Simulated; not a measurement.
# Cu2CaS2, PBE +U with spin-orbit coupling: a self-consistent calculation at fixed positions

Program: an electronic-structure code (development build), plane waves with its own PAW datasets. The cell is strained, with displaced atoms. It was generated, and needn't be a real material.

## Input

Lengths are in Å, energies in eV and positions fractional. Keys for the starting density, mixing and convergence are left out.

```yaml
crystal:
  lattice:
    - [1.942833, 3.25022, 0.043024]
    - [-1.975803, 3.269255, -0.070079]
    - [0.187252, -0.025861, 6.48179]
  atoms:
    - { symbol: Cu, position: [0.247506, 0.384592, 0.375591], spin: 1, spin_axis: [0.02888, -0.00399, 0.99958] }
    - { symbol: Cu, position: [0.707025, 0.625132, 0.621756], spin: 1, spin_axis: [0.02888, -0.00399, 0.99958] }
    - { symbol: Ca, position: [0.022819, 0.952365, 0.019618] }
    - { symbol: S, position: [0.31806, 0.36854, 0.742611] }
    - { symbol: S, position: [0.6916, 0.691049, 0.251731] }
kpoints:
  mp_grid: { grid: [5, 5, 3], shift: [0.5, 0.5, 0.0] }
magnetization:
  noncollinear: true
  spin_orbit: true
scf:
  occupations: { method: gaussian, width: 0.1704 }
hamiltonian:
  pseudopotentials: { kind: paw_fr }
  xc: pbe
  hubbard:
    projectors: all-electron-ortho-atomic
    sites: [{ species: Cu, l: d, u: 5.55, j: 0.79 }]
basis:
  ecutwfc: 420
```

## Result

- Free energy: -16875.2775 eV per cell, -3375.0555 eV per atom (its zero depends on the PAW datasets)
- Energy extrapolated to zero smearing: -16875.2775 eV per cell
- Valence electrons: 60
- k-points at the start of the run: 75
- Spin: spinor wavefunctions, with every site's spin moment under 0.01 μB

Electrons near each atom are the smooth valence density's integral over a sphere (radii in Å: Cu 1.40, Ca 1.40, S 1.32). The spheres may overlap, only waves up to 11 Å⁻¹ are summed, and the values aren't ionic charges.

| Atom | Electrons |
|---|---|
| Cu 1 | 18.92 |
| Cu 2 | 18.85 |
| Ca 3 | 8.65 |
| S 4 | 5.56 |
| S 5 | 5.71 |

Eigenvalues of the Hubbard occupation matrices (spin and orbital together):

- Cu 1 3d: 0.98 0.98 0.98 0.98 0.99 0.99 0.99 0.99 0.99 0.99
- Cu 2 3d: 0.98 0.98 0.98 0.98 0.99 0.99 0.99 0.99 0.99 0.99

Long-wave Fourier components of the smooth valence density, as its integral over the cell times exp(-iG·r), in electrons:

| h k l | d, Å | Re | Im |
|---|---|---|---|
| 0 0 1 | 6.473 | -17.3 | -1.23 |
| 0 1 0 | 3.370 | -19.7 | 3.18 |
| 1 0 0 | 3.341 | -0.11 | -1.34 |
| 1 1 0 | 3.260 | -15.1 | -0.30 |
| 0 0 2 | 3.237 | 0.50 | -1.70 |
| 0 1 -1 | 3.057 | 30.1 | 2.18 |
| 1 0 1 | 3.026 | -6.97 | -4.25 |
| 0 1 1 | 2.925 | 10.9 | 0.22 |
| 1 1 -1 | 2.920 | 5.18 | 0.10 |
| 1 0 -1 | 2.916 | 23.2 | 3.14 |
| 1 1 1 | 2.902 | 29.7 | 4.44 |
| 0 1 -2 | 2.400 | -12.6 | 2.81 |
| 1 0 2 | 2.379 | 30.6 | 2.36 |
| 1 1 -2 | 2.306 | 25.6 | 3.21 |

This state isn't known to be the ground state.
